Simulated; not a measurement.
# O8Rb4Li2V2, r2SCAN: a self-consistent calculation at fixed positions

Program: an electronic-structure code (development build), plane waves with its own PAW datasets. The cell matches entry 1536669 of the Crystallography Open Database, at 0.975 times its volume per atom.

## Input

Lengths are in Å, energies in eV and positions fractional. Keys for the starting density, mixing and convergence are left out.

```yaml
crystal:
  lattice:
    - [5.829366, 0.0, 0.0]
    - [2.914683, -5.801107, 0.0]
    - [0.0, 0.0, -7.866025]
  atoms:
    - { symbol: O, position: [0.1191, 0.2896, 0.7183] }
    - { symbol: O, position: [0.8809, 0.7104, 0.2183] }
    - { symbol: O, position: [0.5913, 0.2896, 0.7183] }
    - { symbol: O, position: [0.4087, 0.7104, 0.2183] }
    - { symbol: Rb, position: [0.395, 0.21, 0.0512] }
    - { symbol: Rb, position: [0.605, 0.79, 0.5512] }
    - { symbol: O, position: [0.366, 0.268, 0.4113] }
    - { symbol: O, position: [0.634, 0.732, 0.9113] }
    - { symbol: Li, position: [0.8011, 0.3978, 0.8284] }
    - { symbol: Li, position: [0.1989, 0.6022, 0.3284] }
    - { symbol: O, position: [0.165, 0.67, 0.5764] }
    - { symbol: O, position: [0.835, 0.33, 0.0764] }
    - { symbol: Rb, position: [0.9383, 0.1234, 0.4068] }
    - { symbol: Rb, position: [0.0617, 0.8766, 0.9068] }
    - { symbol: V, position: [0.3095, 0.381, 0.6106] }
    - { symbol: V, position: [0.6905, 0.619, 0.1106] }
kpoints:
  mp_grid: { grid: [4, 3, 3], shift: [0.5, 0.5, 0.5] }
magnetization:
  spin_polarized: false
scf:
  occupations: { method: cold, width: 0.0184 }
  lower_state_search: "off"
hamiltonian:
  pseudopotentials: { kind: paw }
  xc: r2scan
basis:
  ecutwfc: 500
```

## Result

- Free energy: -23923.2238 eV per cell, -1495.2015 eV per atom (its zero depends on the PAW datasets)
- Energy extrapolated to zero smearing: -23923.2238 eV per cell
- Valence electrons: 116
- k-points at the start of the run: 12
- Spin: not polarised

Electrons near each atom are the smooth valence density's integral over a sphere (radii in Å: O 0.95, Rb 1.40, Li 1.40, V 1.40). The spheres may overlap, only waves up to 11 Å⁻¹ are summed, and the values aren't ionic charges.

| Atom | Electrons |
|---|---|
| O 1 | 5.75 |
| O 2 | 5.75 |
| O 3 | 5.75 |
| O 4 | 5.75 |
| Rb 5 | 7.47 |
| Rb 6 | 7.47 |
| O 7 | 5.74 |
| O 8 | 5.74 |
| Li 9 | 3.86 |
| Li 10 | 3.86 |
| O 11 | 5.76 |
| O 12 | 5.76 |
| Rb 13 | 7.47 |
| Rb 14 | 7.47 |
| V 15 | 15.07 |
| V 16 | 15.07 |

Long-wave Fourier components of the smooth valence density, as its integral over the cell times exp(-iG·r), in electrons:

| h k l | d, Å | Re | Im |
|---|---|---|---|
| 0 1 0 | 5.801 | -19.1 | 0.00 |
| 1 0 0 | 5.209 | -7.49 | 0.00 |
| 1 1 0 | 5.209 | -7.49 | 0.00 |
| 0 1 1 | 4.669 | 13.4 | 10.2 |
| 0 1 -1 | 4.669 | -13.4 | 10.2 |
| 1 0 1 | 4.343 | 9.82 | 21.0 |
| 1 0 -1 | 4.343 | -9.82 | 21.0 |
| 1 1 1 | 4.343 | -9.82 | -21.0 |
| 1 1 -1 | 4.343 | 9.82 | -21.0 |
| 0 0 2 | 3.933 | 5.46 | -18.9 |
| 0 1 2 | 3.255 | 5.11 | 19.2 |
| 0 1 -2 | 3.255 | 5.11 | -19.2 |
| 1 2 0 | 3.223 | 19.2 | 0.00 |
| 1 -1 0 | 3.223 | 19.2 | 0.00 |

This state isn't known to be the ground state.
